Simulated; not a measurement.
# PdI2Cs2Br4, LDA: a self-consistent calculation at fixed positions

Program: an electronic-structure code (development build), plane waves with its own PAW datasets. The cell is a slab in vacuum. It was generated, and needn't be a real material.

## Input

Lengths are in Å, energies in eV and positions fractional. Keys for the starting density, mixing and convergence are left out.

```yaml
crystal:
  lattice:
    - [7.484866, 0.0, 0.0]
    - [-2.667784, -7.073414, 0.0]
    - [0.0, 0.0, 16.080882]
  atoms:
    - { symbol: Pd, position: [0.3662, 0.706587, 0.275674] }
    - { symbol: I, position: [0.670682, 0.306411, 0.020121] }
    - { symbol: I, position: [0.5174, 0.480189, 0.143549] }
    - { symbol: Cs, position: [0.972296, 0.043923, 0.181938] }
    - { symbol: Cs, position: [0.710459, 0.348744, 0.362437] }
    - { symbol: Br, position: [0.627058, 0.803269, 0.358934] }
    - { symbol: Br, position: [0.228106, 0.407323, 0.352185] }
    - { symbol: Br, position: [0.034339, 0.540604, 0.195034] }
    - { symbol: Br, position: [0.439624, 0.994043, 0.196546] }
kpoints:
  mp_grid: { grid: [3, 3, 1], shift: [0.5, 0.0, 0.0] }
magnetization:
  spin_polarized: false
scf:
  occupations: { method: fermi_dirac }
  lower_state_search: "off"
hamiltonian:
  pseudopotentials: { kind: paw }
  xc: lda
basis:
  ecutwfc: 420
```

## Result

- Free energy: -43348.1689 eV per cell, -4816.4632 eV per atom (its zero depends on the PAW datasets)
- Energy extrapolated to zero smearing: -43348.1664 eV per cell
- Valence electrons: 98
- k-points at the start of the run: 5
- Spin: not polarised

Electrons near each atom are the smooth valence density's integral over a sphere (radii in Å: Pd 1.40, I 1.40, Cs 1.40, Br 1.40). The spheres may overlap, only waves up to 11 Å⁻¹ are summed, and the values aren't ionic charges.

| Atom | Electrons |
|---|---|
| Pd 1 | 17.37 |
| I 2 | 15.01 |
| I 3 | 14.97 |
| Cs 4 | 6.66 |
| Cs 5 | 6.66 |
| Br 6 | 6.19 |
| Br 7 | 6.07 |
| Br 8 | 6.00 |
| Br 9 | 6.08 |

Long-wave Fourier components of the smooth valence density, as its integral over the cell times exp(-iG·r), in electrons:

| h k l | d, Å | Re | Im |
|---|---|---|---|
| 0 0 1 | 16.081 | 18.2 | -70.5 |
| 0 0 2 | 8.040 | -23.3 | -7.79 |
| 0 1 0 | 7.073 | -25.1 | -3.81 |
| 1 0 0 | 7.003 | -31.3 | 5.52 |
| 0 1 1 | 6.475 | 2.84 | 0.18 |
| 0 1 -1 | 6.475 | -16.2 | -31.6 |
| 1 0 1 | 6.421 | -15.9 | 32.5 |
| 1 0 -1 | 6.421 | -0.96 | -8.70 |
| 1 -1 0 | 6.186 | -8.48 | 5.00 |
| 1 -1 1 | 5.774 | 12.8 | -14.8 |
| 1 -1 -1 | 5.774 | -14.9 | -20.6 |
| 0 0 3 | 5.360 | 7.56 | 2.31 |
| 0 1 2 | 5.311 | -7.38 | -22.8 |
| 0 1 -2 | 5.311 | 7.01 | -28.8 |

This state isn't known to be the ground state.
